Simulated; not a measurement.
# Sr2O3Ni, a composed functional: a self-consistent calculation at fixed positions

Program: an electronic-structure code (development build), plane waves with its own PAW datasets. The cell is a known structure type with other elements put in, at an estimated volume. It was generated, and needn't be a real material.

## Input

Lengths are in Å, energies in eV and positions fractional. Keys for the starting density, mixing and convergence are left out.

```yaml
crystal:
  lattice:
    - [2.494391, 2.555612, 0.0]
    - [2.494391, -2.555612, 0.0]
    - [1.57861, 0.0, -11.161746]
  atoms:
    - { symbol: Sr, position: [0.433, 0.433, 0.728] }
    - { symbol: Sr, position: [0.567, 0.567, 0.272] }
    - { symbol: O, position: [0.0, 0.0, 0.657] }
    - { symbol: O, position: [0.0, 0.0, 0.343] }
    - { symbol: Ni, position: [0.0, 0.0, 0.5] }
    - { symbol: O, position: [0.5, 0.5, 0.5] }
kpoints:
  mp_grid: { grid: [5, 5, 2], shift: [0.0, 0.0, 0.0] }
magnetization:
  spin_polarized: false
scf:
  occupations: { method: cold, width: 0.0126 }
  lower_state_search: "off"
hamiltonian:
  pseudopotentials: { kind: paw }
  xc: { exchange: r2scan, correlation: pbe }
basis:
  ecutwfc: 500
```

## Result

- Free energy: -14661.6679 eV per cell, -2443.6113 eV per atom (its zero depends on the PAW datasets)
- Energy extrapolated to zero smearing: -14661.6677 eV per cell
- Valence electrons: 56
- k-points at the start of the run: 18
- Spin: not polarised

Electrons near each atom are the smooth valence density's integral over a sphere (radii in Å: Sr 1.40, O 0.95, Ni 1.38). The spheres may overlap, only waves up to 11 Å⁻¹ are summed, and the values aren't ionic charges.

| Atom | Electrons |
|---|---|
| Sr 1 | 8.05 |
| Sr 2 | 8.05 |
| O 3 | 5.73 |
| O 4 | 5.73 |
| Ni 5 | 17.96 |
| O 6 | 5.47 |

Long-wave Fourier components of the smooth valence density, as its integral over the cell times exp(-iG·r), in electrons:

| h k l | d, Å | Re | Im |
|---|---|---|---|
| 0 0 1 | 11.162 | -32.7 | 0.00 |
| 0 0 2 | 5.581 | 3.06 | 0.00 |
| 0 0 3 | 3.721 | -4.51 | 0.00 |
| 0 1 0 | 3.552 | 9.44 | 0.00 |
| 1 0 0 | 3.552 | 9.44 | 0.00 |
| 0 1 1 | 3.488 | -9.09 | 0.00 |
| 1 0 1 | 3.488 | -9.09 | 0.00 |
| 0 1 -1 | 3.290 | -17.4 | 0.00 |
| 1 0 -1 | 3.290 | -17.4 | 0.00 |
| 0 1 2 | 3.143 | 12.8 | 0.00 |
| 1 0 2 | 3.143 | 12.8 | 0.00 |
| 0 1 -2 | 2.869 | 14.0 | 0.00 |
| 1 0 -2 | 2.869 | 14.0 | 0.00 |
| 0 0 4 | 2.790 | 18.8 | 0.00 |

This state isn't known to be the ground state.
